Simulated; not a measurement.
# Hg2I4Cl, PBE with spin-orbit coupling: a self-consistent calculation at fixed positions

Program: an electronic-structure code (development build), plane waves with its own PAW datasets. The cell is a crystal's, with a point defect. It was generated, and needn't be a real material.

## Input

Lengths are in Å, energies in eV and positions fractional. Keys for the starting density, mixing and convergence are left out.

```yaml
crystal:
  lattice:
    - [4.459899, -0.022347, -0.139392]
    - [-0.022347, 4.517901, -0.073201]
    - [-0.39799, -0.209003, 12.483938]
  atoms:
    - { symbol: Hg, position: [0.25758, 0.765648, 0.261468] }
    - { symbol: Hg, position: [0.722408, 0.20842, 0.728045] }
    - { symbol: I, position: [0.277701, 0.279631, 0.38151] }
    - { symbol: I, position: [0.264116, 0.242153, 0.876142] }
    - { symbol: I, position: [0.769944, 0.734467, 0.610424] }
    - { symbol: I, position: [0.791324, 0.752407, 0.126612] }
    - { symbol: Cl, position: [0.136192, 0.217183, 0.104873] }
kpoints:
  mp_grid: { grid: [4, 4, 2], shift: [0.0, 0.0, 0.5] }
magnetization:
  noncollinear: true
  spin_orbit: true
scf:
  occupations: { method: fermi_dirac }
hamiltonian:
  pseudopotentials: { kind: paw_fr }
  xc: pbe
basis:
  ecutwfc: 420
```

## Result

- Free energy: -58851.1431 eV per cell, -8407.3062 eV per atom (its zero depends on the PAW datasets)
- Energy extrapolated to zero smearing: -58851.1018 eV per cell
- Valence electrons: 115
- k-points at the start of the run: 16
- Spin: spinor wavefunctions, with every site's spin moment under 0.01 μB

Electrons near each atom are the smooth valence density's integral over a sphere (radii in Å: Hg 1.40, I 1.40, Cl 1.28). The spheres may overlap, only waves up to 11 Å⁻¹ are summed, and the values aren't ionic charges.

| Atom | Electrons |
|---|---|
| Hg 1 | 18.67 |
| Hg 2 | 18.60 |
| I 3 | 15.13 |
| I 4 | 15.06 |
| I 5 | 15.14 |
| I 6 | 15.09 |
| Cl 7 | 6.21 |

Long-wave Fourier components of the smooth valence density, as its integral over the cell times exp(-iG·r), in electrons:

| h k l | d, Å | Re | Im |
|---|---|---|---|
| 0 0 1 | 12.460 | -0.24 | -5.03 |
| 0 0 2 | 6.230 | -29.1 | -7.76 |
| 0 1 0 | 4.516 | 3.84 | -4.47 |
| 1 0 0 | 4.453 | 1.39 | -4.53 |
| 0 1 -1 | 4.292 | -25.2 | -6.59 |
| 1 0 -1 | 4.280 | 36.7 | -0.43 |
| 0 1 1 | 4.201 | 31.8 | -0.66 |
| 0 0 3 | 4.153 | 3.52 | -1.93 |
| 1 0 1 | 4.112 | -26.4 | -9.29 |
| 1 0 -2 | 3.736 | -45.4 | 10.4 |
| 0 1 -2 | 3.716 | -41.9 | 1.28 |
| 0 1 2 | 3.600 | 31.0 | -3.36 |
| 1 0 2 | 3.519 | 51.0 | -8.87 |
| 1 -1 0 | 3.189 | 19.0 | -3.92 |

This state isn't known to be the ground state.
